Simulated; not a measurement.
# CCl3Br, a composed functional: a self-consistent calculation at fixed positions

Program: an electronic-structure code (development build), plane waves with its own PAW datasets. The system is an isolated atom, molecule or cluster in a periodic box.

## Input

Lengths are in Å, energies in eV and positions fractional. Keys for the starting density, mixing and convergence are left out.

```yaml
crystal:
  lattice:
    - [11.052203, 0.0, 0.0]
    - [0.0, 11.939872, 0.0]
    - [0.0, 0.0, 12.352175]
  atoms:
    - { symbol: C, position: [0.494641555, 0.506528973, 0.502531277] }
    - { symbol: Cl, position: [0.522197713, 0.450128224, 0.372190796] }
    - { symbol: Cl, position: [0.415968271, 0.614956845, 0.441657209] }
    - { symbol: Cl, position: [0.468961475, 0.562685517, 0.627809204] }
    - { symbol: Br, position: [0.584031729, 0.385043155, 0.566005975] }
kpoints:
  mp_grid: { grid: [1, 1, 1], shift: [0.0, 0.0, 0.0] }
magnetization:
  spin_polarized: false
scf:
  occupations: { method: cold, width: 0.0357 }
  lower_state_search: "off"
hamiltonian:
  pseudopotentials: { kind: paw }
  xc: { exchange: r2scan, correlation: pbe }
basis:
  ecutwfc: 500
```

## Result

- Free energy: -6289.2077 eV per cell, -1257.8415 eV per atom (its zero depends on the PAW datasets)
- Energy extrapolated to zero smearing: -6289.2077 eV per cell
- Valence electrons: 32
- k-points at the start of the run: 1
- Spin: not polarised

Electrons near each atom are the smooth valence density's integral over a sphere (radii in Å: C 1.06, Cl 1.28, Br 1.40). The spheres may overlap, only waves up to 11 Å⁻¹ are summed, and the values aren't ionic charges.

| Atom | Electrons |
|---|---|
| C 1 | 4.20 |
| Cl 2 | 6.46 |
| Cl 3 | 6.52 |
| Cl 4 | 6.53 |
| Br 5 | 6.32 |

Long-wave Fourier components of the smooth valence density, as its integral over the cell times exp(-iG·r), in electrons:

| h k l | d, Å | Re | Im |
|---|---|---|---|
| 0 0 1 | 12.352 | -25.5 | 0.31 |
| 0 1 0 | 11.940 | -26.3 | 0.68 |
| 1 0 0 | 11.052 | -28.3 | -0.52 |
| 0 1 1 | 8.585 | 20.7 | -0.71 |
| 0 1 -1 | 8.585 | 20.8 | -0.54 |
| 1 0 1 | 8.236 | 21.5 | 0.29 |
| 1 0 -1 | 8.236 | 23.2 | 0.67 |
| 1 1 0 | 8.111 | 28.4 | -0.20 |
| 1 -1 0 | 8.111 | 18.5 | 1.11 |
| 1 1 1 | 6.780 | -21.9 | 0.38 |
| 1 1 -1 | 6.780 | -23.4 | -0.02 |
| 1 -1 1 | 6.780 | -14.1 | -1.21 |
| 1 -1 -1 | 6.780 | -14.2 | -0.82 |
| 0 0 2 | 6.176 | 11.1 | -0.30 |

This state isn't known to be the ground state.
